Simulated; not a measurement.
# FeKS2O8, r2SCAN: a self-consistent calculation at fixed positions

Program: an electronic-structure code (development build), plane waves with its own PAW datasets. The cell matches entry 9000254 of the Crystallography Open Database, at 0.984 times its volume per atom.

## Input

Lengths are in Å, energies in eV and positions fractional. Keys for the starting density, mixing and convergence are left out.

```yaml
crystal:
  lattice:
    - [4.05423463, 2.56274178, 0.0]
    - [4.05423463, -2.56274178, 0.0]
    - [0.66923716, 0.0, -7.80630146]
  atoms:
    - { symbol: Fe, position: [0.0, 0.0, 0.0] }
    - { symbol: K, position: [0.0, 0.0, 0.5] }
    - { symbol: S, position: [0.3701, 0.3701, 0.798] }
    - { symbol: S, position: [0.6299, 0.6299, 0.202] }
    - { symbol: O, position: [0.2371, 0.2371, 0.9374] }
    - { symbol: O, position: [0.7629, 0.7629, 0.0626] }
    - { symbol: O, position: [0.3128, 0.3128, 0.6298] }
    - { symbol: O, position: [0.6872, 0.6872, 0.3702] }
    - { symbol: O, position: [0.7066, 0.2416, 0.8193] }
    - { symbol: O, position: [0.7584, 0.2934, 0.1807] }
    - { symbol: O, position: [0.2934, 0.7584, 0.1807] }
    - { symbol: O, position: [0.2416, 0.7066, 0.8193] }
kpoints:
  mp_grid: { grid: [4, 4, 3], shift: [0.5, 0.5, 0.0] }
magnetization:
  spin_polarized: false
scf:
  occupations: { method: gaussian, width: 0.063 }
  lower_state_search: "off"
hamiltonian:
  pseudopotentials: { kind: paw }
  xc: r2scan
basis:
  ecutwfc: 500
```

## Result

- Free energy: -12386.0466 eV per cell, -1032.1706 eV per atom (its zero depends on the PAW datasets)
- Energy extrapolated to zero smearing: -12386.0397 eV per cell
- Valence electrons: 85
- k-points at the start of the run: 16
- Spin: not polarised

Electrons near each atom are the smooth valence density's integral over a sphere (radii in Å: Fe 1.40, K 1.40, S 1.32, O 0.95). The spheres may overlap, only waves up to 11 Å⁻¹ are summed, and the values aren't ionic charges.

| Atom | Electrons |
|---|---|
| Fe 1 | 16.08 |
| K 2 | 7.81 |
| S 3 | 10.42 |
| S 4 | 10.42 |
| O 5 | 6.01 |
| O 6 | 6.01 |
| O 7 | 5.99 |
| O 8 | 5.99 |
| O 9 | 5.98 |
| O 10 | 5.98 |
| O 11 | 5.98 |
| O 12 | 5.98 |

Long-wave Fourier components of the smooth valence density, as its integral over the cell times exp(-iG·r), in electrons:

| h k l | d, Å | Re | Im |
|---|---|---|---|
| 0 0 1 | 7.806 | 22.4 | 0.00 |
| 0 1 0 | 4.328 | 9.26 | 0.00 |
| 1 0 0 | 4.328 | 9.26 | 0.00 |
| 1 1 0 | 4.039 | 20.6 | 0.00 |
| 0 0 2 | 3.903 | 6.98 | 0.00 |
| 0 1 1 | 3.861 | 23.2 | 0.00 |
| 1 0 1 | 3.861 | 23.2 | 0.00 |
| 1 1 1 | 3.720 | -6.05 | 0.00 |
| 0 1 -1 | 3.714 | -7.37 | 0.00 |
| 1 0 -1 | 3.714 | -7.37 | 0.00 |
| 1 1 -1 | 3.469 | 25.1 | 0.00 |
| 0 1 2 | 2.967 | 20.5 | 0.00 |
| 1 0 2 | 2.967 | 20.5 | 0.00 |
| 1 1 2 | 2.935 | 0.28 | 0.00 |

This state isn't known to be the ground state.
